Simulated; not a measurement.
# Sb3Ti2Cu, a composed functional: a self-consistent calculation at fixed positions

Program: an electronic-structure code (development build), plane waves with its own PAW datasets. The cell is strained, with displaced atoms. It was generated, and needn't be a real material.

## Input

Lengths are in Å, energies in eV and positions fractional. Keys for the starting density, mixing and convergence are left out.

```yaml
crystal:
  lattice:
    - [3.817052, -0.067181, 0.06208]
    - [-0.067181, 3.956111, -0.095524]
    - [0.136767, -0.210448, 8.075572]
  atoms:
    - { symbol: Sb, position: [0.048092, 0.450402, 0.351031] }
    - { symbol: Sb, position: [0.440241, 0.027057, 0.629948] }
    - { symbol: Ti, position: [0.017127, 0.481309, 0.727091] }
    - { symbol: Ti, position: [0.542146, 0.023864, 0.292842] }
    - { symbol: Sb, position: [0.491437, 0.505342, 0.002161] }
    - { symbol: Cu, position: [0.013424, 0.073271, 0.004703] }
kpoints:
  mp_grid: { grid: [3, 3, 2], shift: [0, 0, 0] }
magnetization:
  spin_polarized: false
scf:
  occupations: { method: fermi_dirac, width: 0.0129 }
hamiltonian:
  pseudopotentials: { kind: paw }
  xc:
    exchange: pbe
    correlation: pbe
    exx: { coeff: 0.497, omega: 0.165 }
basis:
  ecutwfc: 420
```

## Result

The hybrid ran on the mesh above. Its free energy and density were then corrected to a 5×5×3 mesh, by adding the change that a PBE run showed between the two meshes.

- Free energy: -31100.4756 eV per cell, -5183.4126 eV per atom (its zero depends on the PAW datasets)
- Valence electrons: 88
- k-points at the start of the run: 10
- Spin: not polarised

Electrons near each atom are the smooth valence density's integral over a sphere (radii in Å: Sb 1.40, Ti 1.40, Cu 1.40). The spheres may overlap, only waves up to 11 Å⁻¹ are summed, and the values aren't ionic charges.

| Atom | Electrons |
|---|---|
| Sb 1 | 13.34 |
| Sb 2 | 13.35 |
| Ti 3 | 10.75 |
| Ti 4 | 10.84 |
| Sb 5 | 13.23 |
| Cu 6 | 18.60 |

Long-wave Fourier components of the smooth valence density, as its integral over the cell times exp(-iG·r), in electrons:

| h k l | d, Å | Re | Im |
|---|---|---|---|
| 0 0 1 | 8.065 | 9.89 | -1.47 |
| 0 0 2 | 4.032 | 7.36 | 0.33 |
| 0 1 0 | 3.951 | 4.05 | -14.4 |
| 1 0 0 | 3.814 | 5.81 | -7.67 |
| 0 1 -1 | 3.619 | 3.42 | -2.14 |
| 1 0 1 | 3.491 | 10.4 | 2.59 |
| 0 1 1 | 3.481 | 0.22 | -4.09 |
| 1 0 -1 | 3.406 | 4.18 | 1.43 |
| 0 1 -2 | 2.894 | 5.89 | 7.90 |
| 1 0 2 | 2.816 | 1.09 | 8.14 |
| 1 -1 0 | 2.791 | -5.63 | 8.68 |
| 0 1 2 | 2.755 | 7.96 | -14.4 |
| 1 0 -2 | 2.728 | 4.99 | -10.8 |
| 1 1 0 | 2.699 | -8.47 | -6.29 |

This state isn't known to be the ground state.
